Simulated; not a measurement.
# Bi2Cu5Mo, r2SCAN: a self-consistent calculation at fixed positions

Program: an electronic-structure code (development build), plane waves with its own PAW datasets. The cell is a crystal's, with a point defect. It was generated, and needn't be a real material.

## Input

Lengths are in Å, energies in eV and positions fractional. Keys for the starting density, mixing and convergence are left out.

```yaml
crystal:
  lattice:
    - [8.155554, 0.091829, 0.166742]
    - [0.045914, 4.108908, 0.00189]
    - [0.083371, 0.00189, 4.046758]
  atoms:
    - { symbol: Bi, position: [0.006361, 0.031338, 0.988805] }
    - { symbol: Bi, position: [0.490439, 0.015174, 0.992603] }
    - { symbol: Cu, position: [0.997761, 0.492157, 0.483175] }
    - { symbol: Cu, position: [0.503735, 0.495317, 0.52668] }
    - { symbol: Cu, position: [0.23796, 0.98308, 0.519075] }
    - { symbol: Cu, position: [0.743447, 0.976395, 0.522848] }
    - { symbol: Cu, position: [0.262436, 0.525568, 0.977647] }
    - { symbol: Mo, position: [0.739775, 0.515481, 0.993664] }
kpoints:
  mp_grid: { grid: [3, 5, 5], shift: [0.5, 0.0, 0.0] }
magnetization:
  spin_polarized: false
scf:
  occupations: { method: cold, width: 0.1199 }
  lower_state_search: "off"
hamiltonian:
  pseudopotentials: { kind: paw }
  xc: r2scan
basis:
  ecutwfc: 500
```

## Result

- Free energy: -62941.9883 eV per cell, -7867.7485 eV per atom (its zero depends on the PAW datasets)
- Energy extrapolated to zero smearing: -62941.9870 eV per cell
- Valence electrons: 139
- k-points at the start of the run: 38
- Spin: not polarised

Electrons near each atom are the smooth valence density's integral over a sphere (radii in Å: Bi 1.40, Cu 1.40, Mo 1.40). The spheres may overlap, only waves up to 11 Å⁻¹ are summed, and the values aren't ionic charges.

| Atom | Electrons |
|---|---|
| Bi 1 | 12.95 |
| Bi 2 | 13.00 |
| Cu 3 | 18.39 |
| Cu 4 | 18.49 |
| Cu 5 | 18.41 |
| Cu 6 | 18.49 |
| Cu 7 | 18.39 |
| Mo 8 | 12.43 |

Long-wave Fourier components of the smooth valence density, as its integral over the cell times exp(-iG·r), in electrons:

| h k l | d, Å | Re | Im |
|---|---|---|---|
| 1 0 0 | 8.149 | -1.59 | -6.02 |
| 0 1 0 | 4.108 | -5.95 | 3.46 |
| 2 0 0 | 4.074 | -5.30 | -2.44 |
| 0 0 1 | 4.044 | -18.1 | 9.17 |
| 1 1 0 | 3.702 | 3.10 | 3.20 |
| 1 0 1 | 3.683 | -1.03 | -12.2 |
| 1 -1 0 | 3.636 | 1.38 | 6.26 |
| 1 0 -1 | 3.565 | -3.94 | -3.79 |
| 2 0 1 | 2.931 | -6.00 | 0.88 |
| 2 1 0 | 2.926 | -20.5 | -14.1 |
| 0 1 1 | 2.882 | -6.88 | -0.25 |
| 0 1 -1 | 2.882 | -5.45 | -3.12 |
| 2 -1 0 | 2.861 | -20.9 | 5.89 |
| 2 0 -1 | 2.813 | -6.69 | 9.37 |

This state isn't known to be the ground state.
